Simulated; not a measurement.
# Y4F12, a composed functional: a self-consistent calculation at fixed positions

Program: an electronic-structure code (development build), plane waves with its own PAW datasets. The cell is a known structure type with other elements put in, at an estimated volume. It was generated, and needn't be a real material.

## Input

Lengths are in Å, energies in eV and positions fractional. Keys for the starting density, mixing and convergence are left out.

```yaml
crystal:
  lattice:
    - [6.497366, 0.0, 0.0]
    - [0.0, 7.002523, 0.0]
    - [0.0, 0.0, 4.479197]
  atoms:
    - { symbol: "Y", position: [0.3677, 0.25, 0.0608] }
    - { symbol: "Y", position: [0.1323, 0.75, 0.5608] }
    - { symbol: "Y", position: [0.8677, 0.25, 0.4392] }
    - { symbol: "Y", position: [0.6323, 0.75, 0.9392] }
    - { symbol: F, position: [0.5228, 0.25, 0.5875] }
    - { symbol: F, position: [0.9772, 0.75, 0.0875] }
    - { symbol: F, position: [0.0228, 0.25, 0.9125] }
    - { symbol: F, position: [0.4772, 0.75, 0.4125] }
    - { symbol: F, position: [0.1638, 0.0639, 0.3781] }
    - { symbol: F, position: [0.3362, 0.9361, 0.8781] }
    - { symbol: F, position: [0.6638, 0.4361, 0.1219] }
    - { symbol: F, position: [0.8362, 0.5639, 0.6219] }
    - { symbol: F, position: [0.8362, 0.9361, 0.6219] }
    - { symbol: F, position: [0.6638, 0.0639, 0.1219] }
    - { symbol: F, position: [0.3362, 0.5639, 0.8781] }
    - { symbol: F, position: [0.1638, 0.4361, 0.3781] }
kpoints:
  mp_grid: { grid: [3, 3, 4], shift: [0.0, 0.5, 0.0] }
magnetization:
  spin_polarized: false
scf:
  occupations: { method: fermi_dirac }
  lower_state_search: "off"
hamiltonian:
  pseudopotentials: { kind: paw }
  xc: { exchange: r2scan, correlation: pbe }
basis:
  ecutwfc: 500
```

## Result

- Free energy: -25191.0950 eV per cell, -1574.4434 eV per atom (its zero depends on the PAW datasets)
- Energy extrapolated to zero smearing: -25191.0950 eV per cell
- Valence electrons: 128
- k-points at the start of the run: 12
- Spin: not polarised

Electrons near each atom are the smooth valence density's integral over a sphere (radii in Å: Y 1.40, F 0.96). The spheres may overlap, only waves up to 11 Å⁻¹ are summed, and the values aren't ionic charges.

| Atom | Electrons |
|---|---|
| Y 1 | 8.67 |
| Y 2 | 8.67 |
| Y 3 | 8.67 |
| Y 4 | 8.67 |
| F 5 | 6.77 |
| F 6 | 6.77 |
| F 7 | 6.77 |
| F 8 | 6.77 |
| F 9 | 6.79 |
| F 10 | 6.79 |
| F 11 | 6.79 |
| F 12 | 6.79 |
| F 13 | 6.79 |
| F 14 | 6.79 |
| F 15 | 6.79 |
| F 16 | 6.79 |

Long-wave Fourier components of the smooth valence density, as its integral over the cell times exp(-iG·r), in electrons:

| h k l | d, Å | Re | Im |
|---|---|---|---|
| 0 1 1 | 3.773 | -10.0 | 0.00 |
| 0 1 -1 | 3.773 | 10.0 | 0.00 |
| 1 0 1 | 3.688 | -13.2 | 0.00 |
| 1 0 -1 | 3.688 | -13.2 | 0.00 |
| 0 2 0 | 3.501 | -14.8 | 0.00 |
| 1 1 1 | 3.263 | -7.14 | 0.00 |
| 1 1 -1 | 3.263 | -7.14 | 0.00 |
| 1 -1 1 | 3.263 | 7.14 | 0.00 |
| 1 -1 -1 | 3.263 | 7.14 | 0.00 |
| 2 0 0 | 3.249 | -1.42 | 0.00 |
| 2 1 0 | 2.947 | -1.22 | 0.00 |
| 2 -1 0 | 2.947 | 1.22 | 0.00 |
| 2 0 1 | 2.630 | -15.6 | 0.00 |
| 2 0 -1 | 2.630 | 15.6 | 0.00 |

This state isn't known to be the ground state.
